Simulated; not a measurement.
# N6La3V2, a composed functional: a self-consistent calculation at fixed positions

Program: an electronic-structure code (development build), plane waves with its own PAW datasets. The cell is a slab in vacuum. It was generated, and needn't be a real material.

## Input

Lengths are in Å, energies in eV and positions fractional. Keys for the starting density, mixing and convergence are left out.

```yaml
crystal:
  lattice:
    - [3.782214, 0.0, 0.0]
    - [-0.074944, -3.914051, 0.0]
    - [0.0, 0.0, 26.23247965]
  atoms:
    - { symbol: "N", position: [0.747804, 0.449139, 0.65908369] }
    - { symbol: "N", position: [0.291076, 0.986056, 0.66093586] }
    - { symbol: "N", position: [0.790179, 0.553054, 0.51823346] }
    - { symbol: "N", position: [0.318248, 0.043519, 0.51642435] }
    - { symbol: La, position: [0.268266, 0.469965, 0.58486668] }
    - { symbol: V, position: [0.739192, 0.983866, 0.67597421] }
    - { symbol: V, position: [0.827311, 0.064855, 0.49987147] }
    - { symbol: "N", position: [0.358494, 0.610489, 0.34516396] }
    - { symbol: "N", position: [0.715202, 0.070942, 0.43492369] }
    - { symbol: La, position: [0.816023, 0.117352, 0.32402579] }
    - { symbol: La, position: [0.299243, 0.554378, 0.44774304] }
kpoints:
  mp_grid: { grid: [5, 5, 1], shift: [0.5, 0.0, 0.0] }
magnetization:
  spin_polarized: false
scf:
  occupations: { method: fermi_dirac, width: 0.0327 }
  lower_state_search: "off"
hamiltonian:
  pseudopotentials: { kind: paw }
  xc: { exchange: { pbe: 0.88, rpbe: 0.12 }, correlation: pbe }
efield:
  axis: 3
  dipole_correction: true
basis:
  ecutwfc: 420
```

## Result

- Free energy: -26892.4347 eV per cell, -2444.7668 eV per atom (its zero depends on the PAW datasets)
- Energy extrapolated to zero smearing: -26892.4208 eV per cell
- Valence electrons: 89
- k-points at the start of the run: 13
- Spin: not polarised

Electrons near each atom are the smooth valence density's integral over a sphere (radii in Å: N 1.02, La 1.40, V 1.40). The spheres may overlap, only waves up to 11 Å⁻¹ are summed, and the values aren't ionic charges.

| Atom | Electrons |
|---|---|
| N 1 | 4.74 |
| N 2 | 4.83 |
| N 3 | 4.89 |
| N 4 | 4.95 |
| La 5 | 8.25 |
| V 6 | 12.93 |
| V 7 | 13.63 |
| N 8 | 4.57 |
| N 9 | 4.89 |
| La 10 | 8.11 |
| La 11 | 8.34 |

Long-wave Fourier components of the smooth valence density, as its integral over the cell times exp(-iG·r), in electrons:

| h k l | d, Å | Re | Im |
|---|---|---|---|
| 0 0 1 | 26.233 | -65.8 | 7.27 |
| 0 0 2 | 13.116 | 19.1 | -7.40 |
| 0 0 3 | 8.744 | 7.77 | -0.30 |
| 0 0 4 | 6.558 | 2.04 | 8.71 |
| 0 0 5 | 5.247 | -26.3 | -9.77 |
| 0 0 6 | 4.372 | 32.9 | 2.97 |
| 0 1 0 | 3.914 | 12.0 | -5.62 |
| 0 1 1 | 3.871 | -7.39 | 9.50 |
| 0 1 -1 | 3.871 | -5.87 | -0.32 |
| 1 0 0 | 3.781 | -1.69 | 12.9 |
| 0 1 2 | 3.751 | -2.67 | -5.72 |
| 0 1 -2 | 3.751 | -2.12 | 0.22 |
| 0 0 7 | 3.748 | -14.4 | 4.37 |
| 1 0 1 | 3.743 | -3.46 | -7.96 |

This state isn't known to be the ground state.
